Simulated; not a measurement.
# S7Cu4Cd2Ge2, PBE +U: a self-consistent calculation at fixed positions

Program: an electronic-structure code (development build), plane waves with its own PAW datasets. The cell is a crystal's, with a point defect. It was generated, and needn't be a real material.

## Input

Lengths are in Å, energies in eV and positions fractional. Keys for the starting density, mixing and convergence are left out.

```yaml
crystal:
  lattice:
    - [7.976146, -0.008255, -0.000163]
    - [-0.007034, 6.79114, 0.019282]
    - [-0.000133, 0.018529, 6.460229]
  atoms:
    - { symbol: S, position: [0.213917, 0.336928, 0.320513], spin: 0.0 }
    - { symbol: S, position: [0.280289, 0.658335, 0.862984], spin: 0.0 }
    - { symbol: S, position: [0.716296, 0.648686, 0.874747], spin: 0.0 }
    - { symbol: S, position: [0.000342, 0.20938, 0.861962], spin: 0.0 }
    - { symbol: S, position: [0.500567, 0.804005, 0.326863], spin: 0.0 }
    - { symbol: Cu, position: [0.24905, 0.297893, 0.986463], spin: 1.0 }
    - { symbol: Cu, position: [0.259549, 0.683566, 0.507554], spin: 1.0 }
    - { symbol: Cu, position: [0.746687, 0.310328, 0.000498], spin: 1.0 }
    - { symbol: Cu, position: [0.722159, 0.669358, 0.493588], spin: 1.0 }
    - { symbol: S, position: [0.998192, 0.865164, 0.364038], spin: 0.0 }
    - { symbol: S, position: [0.514323, 0.160552, 0.89053], spin: 0.0 }
    - { symbol: Cd, position: [0.984053, 0.845132, 0.983231], spin: 0.0 }
    - { symbol: Cd, position: [0.514822, 0.152512, 0.493842], spin: 0.0 }
    - { symbol: Ge, position: [0.989239, 0.137404, 0.500103], spin: 0.0 }
    - { symbol: Ge, position: [0.502213, 0.821575, 0.98535], spin: 0.0 }
kpoints:
  mp_grid: { grid: [3, 3, 3], shift: [0.0, 0.5, 0.5] }
magnetization:
  spin_polarized: true
scf:
  occupations: { method: fermi_dirac }
  lower_state_search: "off"
hamiltonian:
  pseudopotentials: { kind: paw }
  xc: pbe
  hubbard:
    projectors: all-electron-ortho-atomic
    sites: [{ species: Cu, l: d, u_eff: 4.98 }]
total_charge: 1
basis:
  ecutwfc: 420
```

## Result

- Free energy: -57921.0934 eV per cell, -3861.4062 eV per atom (its zero depends on the PAW datasets)
- Energy extrapolated to zero smearing: -57921.0297 eV per cell
- Valence electrons: 185
- k-points at the start of the run: 14
- Spin: collinear, with every site's spin moment under 0.01 μB

Electrons near each atom are the smooth valence density's integral over a sphere (radii in Å: S 1.32, Cu 1.40, Cd 1.40, Ge 1.40). The spheres may overlap, only waves up to 11 Å⁻¹ are summed, and the values aren't ionic charges.

| Atom | Electrons |
|---|---|
| S 1 | 5.20 |
| S 2 | 5.32 |
| S 3 | 5.36 |
| S 4 | 5.35 |
| S 5 | 5.41 |
| Cu 6 | 18.69 |
| Cu 7 | 18.36 |
| Cu 8 | 18.47 |
| Cu 9 | 18.29 |
| S 10 | 5.48 |
| S 11 | 5.33 |
| Cd 12 | 18.65 |
| Cd 13 | 18.51 |
| Ge 14 | 12.97 |
| Ge 15 | 13.25 |

Long-wave Fourier components of the smooth valence density, as its integral over the cell times exp(-iG·r), in electrons:

| h k l | d, Å | Re | Im |
|---|---|---|---|
| 1 0 0 | 7.976 | -5.44 | -0.41 |
| 0 1 0 | 6.791 | 7.20 | 3.64 |
| 0 0 1 | 6.460 | 6.01 | 5.54 |
| 1 -1 0 | 5.176 | 7.68 | 1.35 |
| 1 1 0 | 5.165 | 2.49 | 3.43 |
| 1 0 -1 | 5.020 | 11.9 | 1.78 |
| 1 0 1 | 5.020 | 9.62 | 2.50 |
| 0 1 1 | 4.694 | -0.13 | -20.5 |
| 0 1 -1 | 4.667 | -2.64 | -16.4 |
| 1 -1 -1 | 4.048 | 5.27 | -0.30 |
| 1 1 1 | 4.043 | 0.72 | 3.77 |
| 1 -1 1 | 4.031 | 6.41 | -5.53 |
| 1 1 -1 | 4.026 | -0.40 | -3.51 |
| 2 0 0 | 3.988 | -6.57 | -5.48 |

This state isn't known to be the ground state.
